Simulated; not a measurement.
# EuS2Rb, a composed functional: a self-consistent calculation at fixed positions

Program: an electronic-structure code (development build), plane waves with its own PAW datasets. The cell is strained, with displaced atoms. It was generated, and needn't be a real material.

## Input

Lengths are in Å, energies in eV and positions fractional. Keys for the starting density, mixing and convergence are left out.

```yaml
crystal:
  lattice:
    - [2.042514, 3.487454, 0.035184]
    - [-2.038853, 3.48534, 0.089197]
    - [-2.139958, 1.29387, 7.773568]
  atoms:
    - { symbol: Eu, position: [0.547652, 0.952719, 0.479161], spin: 7.0 }
    - { symbol: S, position: [0.245652, 0.558101, 0.680288], spin: 0.0 }
    - { symbol: S, position: [0.772806, 0.467395, 0.308869], spin: 0.0 }
    - { symbol: Rb, position: [0.930102, 0.039381, 0.006845], spin: 0.0 }
kpoints:
  mp_grid: { grid: [3, 3, 1], shift: [0, 0, 0] }
magnetization:
  spin_polarized: true
scf:
  occupations: { method: fermi_dirac }
hamiltonian:
  pseudopotentials: { kind: paw }
  xc:
    exchange: hjs_pbesol
    correlation: pbesol
    exx: { coeff: 0.198, omega: 0.249 }
basis:
  ecutwfc: 420
```

## Result

The hybrid ran on the mesh above. Its free energy and density were then corrected to a 5×5×3 mesh, by adding the change that a PBEsol run showed between the two meshes.

- Free energy: -13702.3122 eV per cell, -3425.5781 eV per atom (its zero depends on the PAW datasets)
- Valence electrons: 38
- k-points at the start of the run: 5
- Spin: collinear
- Total spin moment of the cell: about 6.0 μB

Electrons near each atom are the smooth valence density's integral over a sphere (radii in Å: Eu 1.40, S 1.32, Rb 1.40). The spheres may overlap, only waves up to 11 Å⁻¹ are summed, and the values aren't ionic charges. The spin moments are the program's own, from other spheres that don't overlap.

| Atom | Electrons | Spin moment, μB |
|---|---|---|
| Eu 1 | 14.73 | 6.06 |
| S 2 | 5.37 | -0.09 |
| S 3 | 5.48 | -0.07 |
| Rb 4 | 7.48 | 0.00 |

Long-wave Fourier components of the smooth valence density, as its integral over the cell times exp(-iG·r), in electrons:

| h k l | d, Å | Re | Im |
|---|---|---|---|
| 0 0 1 | 7.720 | -11.6 | -2.41 |
| 0 0 2 | 3.860 | 11.2 | 2.15 |
| 0 1 1 | 3.500 | -4.19 | -5.94 |
| 1 0 0 | 3.481 | -5.19 | 5.27 |
| 1 1 0 | 3.428 | -4.49 | 0.74 |
| 1 0 -1 | 3.376 | 7.67 | -1.61 |
| 1 1 1 | 3.370 | 8.85 | 2.73 |
| 0 1 0 | 3.329 | 8.46 | 2.41 |
| 0 1 2 | 3.062 | 17.1 | 3.67 |
| 1 0 1 | 3.004 | 18.1 | -0.09 |
| 1 1 -1 | 2.941 | 17.5 | -1.04 |
| 1 1 2 | 2.833 | -2.18 | -2.12 |
| 1 0 -2 | 2.811 | -1.19 | 6.33 |
| 0 1 -1 | 2.749 | -2.23 | -2.60 |

This state isn't known to be the ground state.
